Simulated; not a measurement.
# TmSb, HSE06: a self-consistent calculation at fixed positions

Program: an electronic-structure code (development build), plane waves with its own PAW datasets. The cell is a known structure type with other elements put in, at an estimated volume. It was generated, and needn't be a real material.

## Input

Lengths are in Å, energies in eV and positions fractional. Keys for the starting density, mixing and convergence are left out.

```yaml
crystal:
  lattice:
    - [0.0, 3.130464, 3.130464]
    - [3.130464, 0.0, 3.130464]
    - [3.130464, 3.130464, 0.0]
  atoms:
    - { symbol: Tm, position: [0.0, 0.0, 0.0] }
    - { symbol: Sb, position: [0.5, 0.5, 0.5] }
kpoints:
  mp_grid: { grid: [3, 3, 3], shift: [0, 0, 0] }
magnetization:
  spin_polarized: false
scf:
  occupations: { method: gaussian, width: 0.2986 }
hamiltonian:
  pseudopotentials: { kind: paw }
  xc: hse06
basis:
  ecutwfc: 420
```

## Result

The hybrid ran on the mesh above. Its free energy and density were then corrected to a 5×5×5 mesh, by adding the change that a PBE run showed between the two meshes.

- Free energy: -19399.8114 eV per cell, -9699.9057 eV per atom (its zero depends on the PAW datasets)
- Valence electrons: 38
- Spin: not polarised

Electrons near each atom are the smooth valence density's integral over a sphere (radii in Å: Tm 1.40, Sb 1.40). The spheres may overlap, only waves up to 11 Å⁻¹ are summed, and the values aren't ionic charges.

| Atom | Electrons |
|---|---|
| Tm 1 | 20.68 |
| Sb 2 | 13.37 |

Long-wave Fourier components of the smooth valence density, as its integral over the cell times exp(-iG·r), in electrons:

| h k l | d, Å | Re | Im |
|---|---|---|---|
| 0 0 1 | 3.615 | 6.88 | 0.00 |
| 0 1 0 | 3.615 | 6.88 | 0.00 |
| 1 0 0 | 3.615 | 6.87 | 0.00 |
| 1 1 1 | 3.615 | 6.88 | 0.00 |
| 0 1 1 | 3.131 | 25.2 | 0.00 |
| 1 0 1 | 3.131 | 25.2 | 0.00 |
| 1 1 0 | 3.131 | 25.2 | 0.00 |
| 1 -1 0 | 2.214 | 19.3 | 0.00 |
| 0 1 -1 | 2.214 | 19.2 | 0.00 |
| 1 0 -1 | 2.214 | 19.3 | 0.00 |
| 1 2 1 | 2.214 | 19.2 | 0.00 |
| 2 1 1 | 2.214 | 19.3 | 0.00 |
| 1 1 2 | 2.214 | 19.2 | 0.00 |
| 0 2 1 | 1.888 | 5.59 | 0.00 |

A later search on this cell and these settings reached a state 214 meV per atom lower, so the state above isn't the ground state.
